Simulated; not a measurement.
# SbS4Cu3, r2SCAN: a self-consistent calculation at fixed positions

Program: an electronic-structure code (development build), plane waves with its own PAW datasets. The cell is strained, with displaced atoms. It was generated, and needn't be a real material.

## Input

Lengths are in Å, energies in eV and positions fractional. Keys for the starting density, mixing and convergence are left out.

```yaml
crystal:
  lattice:
    - [0.043441, 5.520782, -0.007726]
    - [5.448699, 0.043441, -0.020268]
    - [2.766338, 2.789838, -5.520579]
  atoms:
    - { symbol: Sb, position: [0.992815, 0.96215, 0.026949] }
    - { symbol: S, position: [0.379064, 0.393396, 0.768163] }
    - { symbol: S, position: [0.642473, 0.117397, 0.233072] }
    - { symbol: S, position: [0.881074, 0.866435, 0.7163] }
    - { symbol: S, position: [0.086461, 0.636047, 0.256105] }
    - { symbol: Cu, position: [0.799475, 0.298672, 0.464672] }
    - { symbol: Cu, position: [0.267642, 0.717772, 0.495307] }
    - { symbol: Cu, position: [0.536539, 0.470204, 0.986233] }
kpoints:
  mp_grid: { grid: [4, 4, 3], shift: [0.0, 0.0, 0.0] }
magnetization:
  spin_polarized: false
scf:
  occupations: { method: fermi_dirac }
  lower_state_search: "off"
hamiltonian:
  pseudopotentials: { kind: paw }
  xc: r2scan
basis:
  ecutwfc: 500
```

## Result

- Free energy: -30016.1171 eV per cell, -3752.0146 eV per atom (its zero depends on the PAW datasets)
- Energy extrapolated to zero smearing: -30016.1018 eV per cell
- Valence electrons: 96
- k-points at the start of the run: 26
- Spin: not polarised

Electrons near each atom are the smooth valence density's integral over a sphere (radii in Å: Sb 1.40, S 1.32, Cu 1.40). The spheres may overlap, only waves up to 11 Å⁻¹ are summed, and the values aren't ionic charges.

| Atom | Electrons |
|---|---|
| Sb 1 | 13.47 |
| S 2 | 5.41 |
| S 3 | 5.54 |
| S 4 | 5.29 |
| S 5 | 5.98 |
| Cu 6 | 18.74 |
| Cu 7 | 18.53 |
| Cu 8 | 18.70 |

Long-wave Fourier components of the smooth valence density, as the integral over the cell of the density times exp(-iG·r), in electrons:

| h k l | d, Å | Re | Im |
|---|---|---|---|
| 0 0 1 | 5.506 | -4.98 | -4.90 |
| 1 0 1 | 4.940 | -5.51 | -0.61 |
| 1 0 0 | 4.930 | -0.40 | 4.81 |
| 0 1 1 | 4.898 | 0.01 | -5.79 |
| 0 1 0 | 4.869 | -13.9 | 0.94 |
| 1 1 1 | 3.909 | -4.19 | 6.96 |
| 1 -1 0 | 3.847 | -6.27 | -4.01 |
| 1 1 2 | 3.198 | 54.6 | -10.0 |
| 1 1 0 | 3.176 | 50.8 | 6.05 |
| 1 -1 -1 | 3.159 | 50.6 | -26.7 |
| 1 -1 1 | 3.149 | 50.4 | 2.21 |
| 1 0 2 | 3.061 | -7.86 | -3.15 |
| 0 1 2 | 3.055 | -5.86 | -8.71 |
| 1 0 -1 | 3.053 | -12.4 | 8.77 |

This state isn't known to be the ground state.
